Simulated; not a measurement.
# MnS2SrO8, a composed functional: a self-consistent calculation at fixed positions

Program: an electronic-structure code (development build), plane waves with its own PAW datasets. The cell is a known structure type with other elements put in, at an estimated volume. It was generated, and needn't be a real material.

## Input

Lengths are in Å, energies in eV and positions fractional. Keys for the starting density, mixing and convergence are left out.

```yaml
crystal:
  lattice:
    - [4.13092791, 2.65780361, 0.0]
    - [4.13092791, -2.65780361, 0.0]
    - [0.239851, 0.0, -7.34625228]
  atoms:
    - { symbol: Mn, position: [0.0, 0.0, 0.0] }
    - { symbol: S, position: [0.3619, 0.3619, 0.7784] }
    - { symbol: S, position: [0.6381, 0.6381, 0.2216] }
    - { symbol: Sr, position: [0.0, 0.0, 0.5] }
    - { symbol: O, position: [0.2401, 0.2401, 0.9378] }
    - { symbol: O, position: [0.7599, 0.7599, 0.0622] }
    - { symbol: O, position: [0.2886, 0.2886, 0.5979] }
    - { symbol: O, position: [0.7114, 0.7114, 0.4021] }
    - { symbol: O, position: [0.7028, 0.236, 0.7974] }
    - { symbol: O, position: [0.764, 0.2972, 0.2026] }
    - { symbol: O, position: [0.2972, 0.764, 0.2026] }
    - { symbol: O, position: [0.236, 0.7028, 0.7974] }
kpoints:
  mp_grid: { grid: [4, 4, 3], shift: [0.0, 0.0, 0.0] }
magnetization:
  spin_polarized: false
scf:
  occupations: { method: tetrahedron }
  lower_state_search: "off"
hamiltonian:
  pseudopotentials: { kind: paw }
  xc:
    exchange: { pbe: { weight: 1.0, kappa: 1.276, mu: 0.2685 } }
    correlation: pbe
basis:
  ecutwfc: 420
```

## Result

- Free energy: -13912.0385 eV per cell, -1159.3365 eV per atom (its zero depends on the PAW datasets)
- Valence electrons: 85
- k-points at the start of the run: 17
- Spin: not polarised

Electrons near each atom are the smooth valence density's integral over a sphere (radii in Å: Mn 1.40, S 1.32, Sr 1.40, O 0.95). The spheres may overlap, only waves up to 11 Å⁻¹ are summed, and the values aren't ionic charges.

| Atom | Electrons |
|---|---|
| Mn 1 | 14.66 |
| S 2 | 9.45 |
| S 3 | 9.45 |
| Sr 4 | 7.99 |
| O 5 | 5.90 |
| O 6 | 5.90 |
| O 7 | 5.95 |
| O 8 | 5.95 |
| O 9 | 5.91 |
| O 10 | 5.91 |
| O 11 | 5.91 |
| O 12 | 5.91 |

Long-wave Fourier components of the smooth valence density, as its integral over the cell times exp(-iG·r), in electrons:

| h k l | d, Å | Re | Im |
|---|---|---|---|
| 0 0 1 | 7.346 | 15.4 | 0.00 |
| 0 1 0 | 4.470 | 10.1 | 0.00 |
| 1 0 0 | 4.470 | 10.1 | 0.00 |
| 1 1 0 | 4.129 | 16.8 | 0.00 |
| 0 1 1 | 3.849 | 21.7 | 0.00 |
| 1 0 1 | 3.849 | 21.7 | 0.00 |
| 0 1 -1 | 3.789 | -7.52 | 0.00 |
| 1 0 -1 | 3.789 | -7.52 | 0.00 |
| 0 0 2 | 3.673 | 5.39 | 0.00 |
| 1 1 1 | 3.651 | -6.00 | 0.00 |
| 1 1 -1 | 3.550 | 23.7 | 0.00 |
| 0 1 2 | 2.863 | 17.4 | 0.00 |
| 1 0 2 | 2.863 | 17.4 | 0.00 |
| 0 1 -2 | 2.813 | 18.5 | 0.00 |

This state isn't known to be the ground state.
